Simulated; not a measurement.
# Se2CrCu, PBE: a self-consistent calculation at fixed positions

Program: an electronic-structure code (development build), plane waves with its own PAW datasets. The cell is strained, with displaced atoms. It was generated, and needn't be a real material.

## Input

Lengths are in Å, energies in eV and positions fractional. Keys for the starting density, mixing and convergence are left out.

```yaml
crystal:
  lattice:
    - [3.747018, 0.014348, -0.01059]
    - [-1.861084, 3.246099, 0.006817]
    - [-1.888032, 1.080348, 6.678586]
  atoms:
    - { symbol: Se, position: [0.020056, 0.016114, 0.996052] }
    - { symbol: Se, position: [0.130267, 0.869065, 0.385338] }
    - { symbol: Cr, position: [0.726061, 0.256537, 0.218192] }
    - { symbol: Cu, position: [0.262803, 0.725435, 0.781572] }
kpoints:
  mp_grid: { grid: [6, 6, 3], shift: [0.0, 0.0, 0.5] }
magnetization:
  spin_polarized: false
scf:
  occupations: { method: fermi_dirac }
  lower_state_search: "off"
hamiltonian:
  pseudopotentials: { kind: paw }
  xc: pbe
basis:
  ecutwfc: 420
```

## Result

- Free energy: -20940.2324 eV per cell, -5235.0581 eV per atom (its zero depends on the PAW datasets)
- Energy extrapolated to zero smearing: -20940.1590 eV per cell
- Valence electrons: 65
- k-points at the start of the run: 56
- Spin: not polarised

Electrons near each atom are the smooth valence density's integral over a sphere (radii in Å: Se 1.40, Cr 1.40, Cu 1.40). The spheres may overlap, only waves up to 11 Å⁻¹ are summed, and the values aren't ionic charges.

| Atom | Electrons |
|---|---|
| Se 1 | 15.17 |
| Se 2 | 15.17 |
| Cr 3 | 13.42 |
| Cu 4 | 18.25 |

Long-wave Fourier components of the smooth valence density, as its integral over the cell times exp(-iG·r), in electrons:

| h k l | d, Å | Re | Im |
|---|---|---|---|
| 0 0 1 | 6.673 | 9.61 | -4.22 |
| 0 0 2 | 3.336 | -10.2 | 14.1 |
| 1 0 0 | 3.213 | 16.3 | -14.9 |
| 0 1 0 | 3.211 | 16.3 | 12.1 |
| 1 -1 -1 | 3.197 | 19.8 | 12.5 |
| 1 0 -1 | 3.102 | -13.6 | 8.10 |
| 0 1 1 | 3.095 | -13.5 | -12.8 |
| 1 -1 0 | 3.075 | -13.4 | -9.65 |
| 0 1 -1 | 2.726 | 21.5 | 0.44 |
| 1 0 1 | 2.725 | 21.6 | -0.86 |
| 1 -1 -2 | 2.724 | 22.3 | -0.90 |
| 1 0 -2 | 2.532 | -2.83 | -4.38 |
| 0 1 2 | 2.526 | -2.64 | 1.61 |
| 1 -1 1 | 2.510 | -4.96 | 3.09 |

This state isn't known to be the ground state.
